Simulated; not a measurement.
# TbB2Co3, a composed functional: a self-consistent calculation at fixed positions

Program: an electronic-structure code (development build), plane waves with its own PAW datasets. The cell matches entry 1510624 of the Crystallography Open Database, at 0.963 times its volume per atom.

## Input

Lengths are in Å, energies in eV and positions fractional. Keys for the starting density, mixing and convergence are left out.

```yaml
crystal:
  lattice:
    - [4.98500715, 0.0, 0.0]
    - [-2.49250357, 4.31714654, 0.0]
    - [0.0, 0.0, 2.97243889]
  atoms:
    - { symbol: Tb, position: [0.0, 0.0, 0.0] }
    - { symbol: B, position: [0.3333, 0.6667, 0.0] }
    - { symbol: B, position: [0.6666, 0.3333, 0.0] }
    - { symbol: Co, position: [0.5, 0.0, 0.5] }
    - { symbol: Co, position: [0.5, 0.5, 0.5] }
    - { symbol: Co, position: [0.0, 0.5, 0.5] }
kpoints:
  mp_grid: { grid: [4, 4, 6], shift: [0.0, 0.0, 0.5] }
magnetization:
  spin_polarized: false
scf:
  occupations: { method: fermi_dirac }
  lower_state_search: standard
hamiltonian:
  pseudopotentials: { kind: paw }
  xc: { exchange: r2scan, correlation: pbesol }
basis:
  ecutwfc: 500
```

## Result

- Free energy: -25686.4423 eV per cell, -4281.0737 eV per atom (its zero depends on the PAW datasets)
- Energy extrapolated to zero smearing: -25686.3813 eV per cell
- Valence electrons: 76
- k-points at the start of the run: 48 (the crystal's symmetry wasn't imposed)
- Spin: not polarised

Electrons near each atom are the smooth valence density's integral over a sphere (radii in Å: Tb 1.40, B 1.15, Co 1.39). The spheres may overlap, only waves up to 11 Å⁻¹ are summed, and the values aren't ionic charges.

| Atom | Electrons |
|---|---|
| Tb 1 | 16.93 |
| B 2 | 3.13 |
| B 3 | 3.13 |
| Co 4 | 17.51 |
| Co 5 | 17.51 |
| Co 6 | 17.51 |

Long-wave Fourier components of the smooth valence density, as its integral over the cell times exp(-iG·r), in electrons:

| h k l | d, Å | Re | Im |
|---|---|---|---|
| 0 1 0 | 4.317 | -2.15 | 0.00 |
| 1 0 0 | 4.317 | -2.15 | 0.00 |
| 1 -1 0 | 4.317 | -2.15 | 0.00 |
| 0 0 1 | 2.972 | -23.5 | 0.00 |
| 1 1 0 | 2.493 | 0.32 | 0.00 |
| 1 -2 0 | 2.493 | 0.32 | 0.00 |
| 2 -1 0 | 2.493 | 0.32 | 0.00 |
| 0 1 1 | 2.448 | 19.9 | 0.00 |
| 0 1 -1 | 2.448 | 19.9 | 0.00 |
| 1 0 1 | 2.448 | 19.9 | 0.00 |
| 1 0 -1 | 2.448 | 19.9 | 0.00 |
| 1 -1 1 | 2.448 | 19.9 | 0.00 |
| 1 -1 -1 | 2.448 | 19.9 | 0.00 |
| 0 2 0 | 2.159 | 38.2 | 0.00 |

This state isn't known to be the ground state.
